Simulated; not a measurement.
# SrSi2Pt2, HSE06: a self-consistent calculation at fixed positions

Program: an electronic-structure code (development build), plane waves with its own PAW datasets. The cell is a known structure type with other elements put in, at an estimated volume. It was generated, and needn't be a real material.

## Input

Lengths are in Å, energies in eV and positions fractional. Keys for the starting density, mixing and convergence are left out.

```yaml
crystal:
  lattice:
    - [0.0, 4.231129, 0.0]
    - [4.231129, 0.0, 0.0]
    - [2.115564, 2.115564, -5.014993]
  atoms:
    - { symbol: Sr, position: [0.0, 0.0, 0.0] }
    - { symbol: Si, position: [0.375, 0.375, 0.25] }
    - { symbol: Si, position: [0.625, 0.625, 0.75] }
    - { symbol: Pt, position: [0.75, 0.25, 0.5] }
    - { symbol: Pt, position: [0.25, 0.75, 0.5] }
kpoints:
  mp_grid: { grid: [3, 3, 2], shift: [0, 0, 0] }
magnetization:
  spin_polarized: false
scf:
  occupations: { method: fermi_dirac }
hamiltonian:
  pseudopotentials: { kind: paw }
  xc: hse06
basis:
  ecutwfc: 420
```

## Result

The hybrid ran on the mesh above. Its free energy and density were then corrected to a 5×5×4 mesh, by adding the change that a PBE run showed between the two meshes.

- Free energy: -29874.2670 eV per cell, -5974.8534 eV per atom (its zero depends on the PAW datasets)
- Valence electrons: 54
- k-points at the start of the run: 8
- Spin: not polarised

Electrons near each atom are the smooth valence density's integral over a sphere (radii in Å: Sr 1.40, Si 1.40, Pt 1.40). The spheres may overlap, only waves up to 11 Å⁻¹ are summed, and the values aren't ionic charges.

| Atom | Electrons |
|---|---|
| Sr 1 | 8.13 |
| Si 2 | 3.70 |
| Si 3 | 3.70 |
| Pt 4 | 17.24 |
| Pt 5 | 17.24 |

Long-wave Fourier components of the smooth valence density, as its integral over the cell times exp(-iG·r), in electrons:

| h k l | d, Å | Re | Im |
|---|---|---|---|
| 0 0 1 | 5.015 | -22.5 | 0.00 |
| 0 1 0 | 3.898 | 3.42 | 0.00 |
| 0 1 1 | 3.898 | 3.42 | 0.00 |
| 1 0 0 | 3.898 | 3.42 | 0.00 |
| 1 0 1 | 3.898 | 3.42 | 0.00 |
| 1 1 1 | 2.992 | -15.1 | 0.00 |
| 1 -1 0 | 2.992 | -15.1 | 0.00 |
| 0 1 2 | 2.623 | 4.74 | 0.00 |
| 0 1 -1 | 2.623 | 4.73 | 0.00 |
| 1 0 2 | 2.623 | 4.74 | 0.00 |
| 1 0 -1 | 2.623 | 4.73 | 0.00 |
| 1 -1 1 | 2.569 | 22.2 | 0.00 |
| 1 -1 -1 | 2.569 | 22.2 | 0.00 |
| 1 1 0 | 2.569 | 22.2 | 0.00 |

This state isn't known to be the ground state.
